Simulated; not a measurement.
# Fe2Br2O2, ωPBEh: a self-consistent calculation at fixed positions

Program: an electronic-structure code (development build), plane waves with its own PAW datasets. The cell is a known structure type with other elements put in, at an estimated volume. It was generated, and needn't be a real material.

## Input

Lengths are in Å, energies in eV and positions fractional. Keys for the starting density, mixing and convergence are left out.

```yaml
crystal:
  lattice:
    - [3.8906, 0.0, 0.0]
    - [0.0, 7.936825, 0.0]
    - [0.0, 0.0, 3.423728]
  atoms:
    - { symbol: Fe, position: [0.0, 0.097, 0.5] }
    - { symbol: Fe, position: [0.5, 0.903, 0.0] }
    - { symbol: Br, position: [0.0, 0.305, 0.0] }
    - { symbol: Br, position: [0.5, 0.695, 0.5] }
    - { symbol: O, position: [0.0, 0.917, 0.0] }
    - { symbol: O, position: [0.5, 0.083, 0.5] }
kpoints:
  mp_grid: { grid: [3, 1, 3], shift: [0, 0, 0] }
magnetization:
  spin_polarized: false
scf:
  occupations: { method: fermi_dirac, width: 0.0296 }
hamiltonian:
  pseudopotentials: { kind: paw }
  xc: wpbeh
basis:
  ecutwfc: 420
```

## Result

The hybrid ran on the mesh above. Its free energy and density were then corrected to a 5×3×5 mesh, by adding the change that a PBE run showed between the two meshes.

- Free energy: -15660.3182 eV per cell, -2610.0530 eV per atom (its zero depends on the PAW datasets)
- Valence electrons: 58
- k-points at the start of the run: 4
- Spin: not polarised

Electrons near each atom are the smooth valence density's integral over a sphere (radii in Å: Fe 1.40, Br 1.40, O 0.95). The spheres may overlap, only waves up to 11 Å⁻¹ are summed, and the values aren't ionic charges.

| Atom | Electrons |
|---|---|
| Fe 1 | 15.87 |
| Fe 2 | 15.87 |
| Br 3 | 6.14 |
| Br 4 | 6.14 |
| O 5 | 5.62 |
| O 6 | 5.62 |

Long-wave Fourier components of the smooth valence density, as its integral over the cell times exp(-iG·r), in electrons:

| h k l | d, Å | Re | Im |
|---|---|---|---|
| 0 1 0 | 7.937 | 30.5 | 0.00 |
| 0 2 0 | 3.968 | 7.32 | 0.00 |
| 1 1 0 | 3.494 | 0.00 | -15.8 |
| 1 -1 0 | 3.494 | 0.00 | 15.8 |
| 0 1 1 | 3.144 | 0.00 | 11.9 |
| 0 1 -1 | 3.144 | 0.00 | 11.9 |
| 1 2 0 | 2.778 | 0.00 | -10.1 |
| 1 -2 0 | 2.778 | 0.00 | 10.1 |
| 0 3 0 | 2.646 | -1.73 | 0.00 |
| 0 2 1 | 2.592 | 0.00 | 28.9 |
| 0 2 -1 | 2.592 | 0.00 | 28.9 |
| 1 0 1 | 2.570 | -8.66 | 0.00 |
| 1 0 -1 | 2.570 | -8.66 | 0.00 |
| 1 1 1 | 2.445 | -10.9 | 0.00 |

A later search on this cell and these settings reached a state 21 meV per atom lower, so the state above isn't the ground state.
